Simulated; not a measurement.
# Se2Na2Cu2, a composed functional: a self-consistent calculation at fixed positions

Program: an electronic-structure code (development build), plane waves with its own PAW datasets. The cell is disordered. It was generated, and needn't be a real material.

## Input

Lengths are in Å, energies in eV and positions fractional. Keys for the starting density, mixing and convergence are left out.

```yaml
crystal:
  lattice:
    - [4.618295, -0.691994, -0.187666]
    - [-0.122573, 6.088513, -0.404338]
    - [-1.120259, 0.438742, 4.440392]
  atoms:
    - { symbol: Se, position: [0.151602, 0.70074, 0.028159] }
    - { symbol: Se, position: [0.228144, 0.328591, 0.265338] }
    - { symbol: Na, position: [0.418879, 0.898934, 0.598168] }
    - { symbol: Na, position: [0.81784, 0.578155, 0.433949] }
    - { symbol: Cu, position: [0.98816, 0.156912, 0.678171] }
    - { symbol: Cu, position: [0.465379, 0.459946, 0.833812] }
kpoints:
  mp_grid: { grid: [4, 3, 4], shift: [0.0, 0.0, 0.5] }
magnetization:
  spin_polarized: false
scf:
  occupations: { method: fermi_dirac, width: 0.0747 }
  lower_state_search: "off"
hamiltonian:
  pseudopotentials: { kind: paw }
  xc: { exchange: rpbe, correlation: lyp }
basis:
  ecutwfc: 420
```

## Result

- Free energy: -27191.7740 eV per cell, -4531.9623 eV per atom (its zero depends on the PAW datasets)
- Energy extrapolated to zero smearing: -27191.7614 eV per cell
- Valence electrons: 88
- k-points at the start of the run: 24
- Spin: not polarised

Electrons near each atom are the smooth valence density's integral over a sphere (radii in Å: Se 1.40, Na 1.40, Cu 1.40). The spheres may overlap, only waves up to 11 Å⁻¹ are summed, and the values aren't ionic charges.

| Atom | Electrons |
|---|---|
| Se 1 | 15.08 |
| Se 2 | 15.09 |
| Na 3 | 8.36 |
| Na 4 | 8.42 |
| Cu 5 | 18.27 |
| Cu 6 | 18.38 |

Long-wave Fourier components of the smooth valence density, as the integral over the cell of the density times exp(-iG·r), in electrons:

| h k l | d, Å | Re | Im |
|---|---|---|---|
| 0 1 0 | 6.019 | -19.1 | -9.43 |
| 1 0 0 | 4.409 | 6.38 | -23.0 |
| 0 0 1 | 4.397 | -0.27 | 15.2 |
| 1 -1 0 | 3.867 | 15.2 | 10.6 |
| 1 0 -1 | 3.700 | 1.87 | -7.15 |
| 0 1 -1 | 3.573 | -18.7 | 2.84 |
| 0 1 1 | 3.529 | -7.82 | 16.3 |
| 1 -1 -1 | 3.343 | 6.40 | -13.0 |
| 1 1 0 | 3.311 | 10.7 | -2.29 |
| 0 2 0 | 3.010 | -2.18 | -2.86 |
| 1 1 -1 | 2.990 | 5.24 | -3.64 |
| 1 0 1 | 2.740 | -10.8 | -17.9 |
| 1 -2 0 | 2.697 | -36.7 | 40.6 |
| 1 -1 1 | 2.602 | -9.39 | 3.91 |

This state isn't known to be the ground state.
